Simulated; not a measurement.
# Cm2O2, a composed functional: a self-consistent calculation at fixed positions

Program: an electronic-structure code (development build), plane waves with its own PAW datasets. The cell is strained, with displaced atoms. It was generated, and needn't be a real material.

## Input

Lengths are in Å, energies in eV and positions fractional. Keys for the starting density, mixing and convergence are left out.

```yaml
crystal:
  lattice:
    - [-2.584984, 5.262411, 2.507212]
    - [2.630921, -0.011403, 2.575955]
    - [2.547358, 2.576313, 0.072159]
  atoms:
    - { symbol: Cm, position: [0.014183, 0.08517, 0.955851], spin: 7.0 }
    - { symbol: Cm, position: [0.504176, 0.54229, 0.992713], spin: 7.0 }
    - { symbol: O, position: [0.251695, 0.746277, 0.477593], spin: 0.0 }
    - { symbol: O, position: [0.719529, 0.20397, 0.468443], spin: 0.0 }
kpoints:
  mp_grid: { grid: [2, 4, 4], shift: [0, 0, 0] }
magnetization:
  spin_polarized: true
scf:
  occupations: { method: cold, width: 0.042 }
hamiltonian:
  pseudopotentials: { kind: paw }
  xc:
    exchange: pbe
    correlation: pbe
    exx: [{ coeff: 0.208, omega: 1.022 }, { coeff: 0.122 }]
basis:
  ecutwfc: 420
```

## Result

The hybrid ran on the mesh above. Its free energy and density were then corrected to a 3×6×6 mesh, by adding the change that a PBE run showed between the two meshes.

- Free energy: -33519.4980 eV per cell, -8379.8745 eV per atom (its zero depends on the PAW datasets)
- Valence electrons: 48
- k-points at the start of the run: 20
- Spin: collinear
- Total spin moment of the cell: about -0.4 μB

Electrons near each atom are the smooth valence density's integral over a sphere (radii in Å: Cm 1.40, O 0.95). The spheres may overlap, only waves up to 11 Å⁻¹ are summed, and the values aren't ionic charges. The spin moments are the program's own, from other spheres that don't overlap.

| Atom | Electrons | Spin moment, μB |
|---|---|---|
| Cm 1 | 15.44 | -6.31 |
| Cm 2 | 15.48 | 6.17 |
| O 3 | 5.66 | -0.01 |
| O 4 | 5.67 | -0.01 |

Long-wave Fourier components of the smooth valence density, as the integral over the cell of the density times exp(-iG·r), in electrons:

| h k l | d, Å | Re | Im |
|---|---|---|---|
| 1 0 0 | 5.920 | -1.15 | -1.05 |
| 0 1 1 | 3.124 | -1.58 | -0.81 |
| 1 0 1 | 3.084 | 0.90 | 1.93 |
| 0 1 0 | 3.084 | 0.10 | -2.26 |
| 1 -1 0 | 3.015 | 9.05 | 7.05 |
| 1 1 1 | 2.999 | 10.4 | -9.10 |
| 2 0 0 | 2.960 | 10.2 | -3.75 |
| 0 0 1 | 2.886 | 9.39 | 1.43 |
| 2 0 1 | 2.606 | 23.7 | 3.46 |
| 1 -1 -1 | 2.575 | 23.7 | 1.02 |
| 1 1 0 | 2.521 | 21.3 | -4.92 |
| 2 -1 0 | 2.412 | 0.26 | 1.03 |
| 2 1 1 | 2.377 | 1.97 | 0.18 |
| 1 0 -1 | 2.282 | 0.10 | -2.00 |

This state isn't known to be the ground state. The atoms' spin moments are those before the correction to the finer mesh. An open f shell has many self-consistent states, and a run often ends in a higher one.
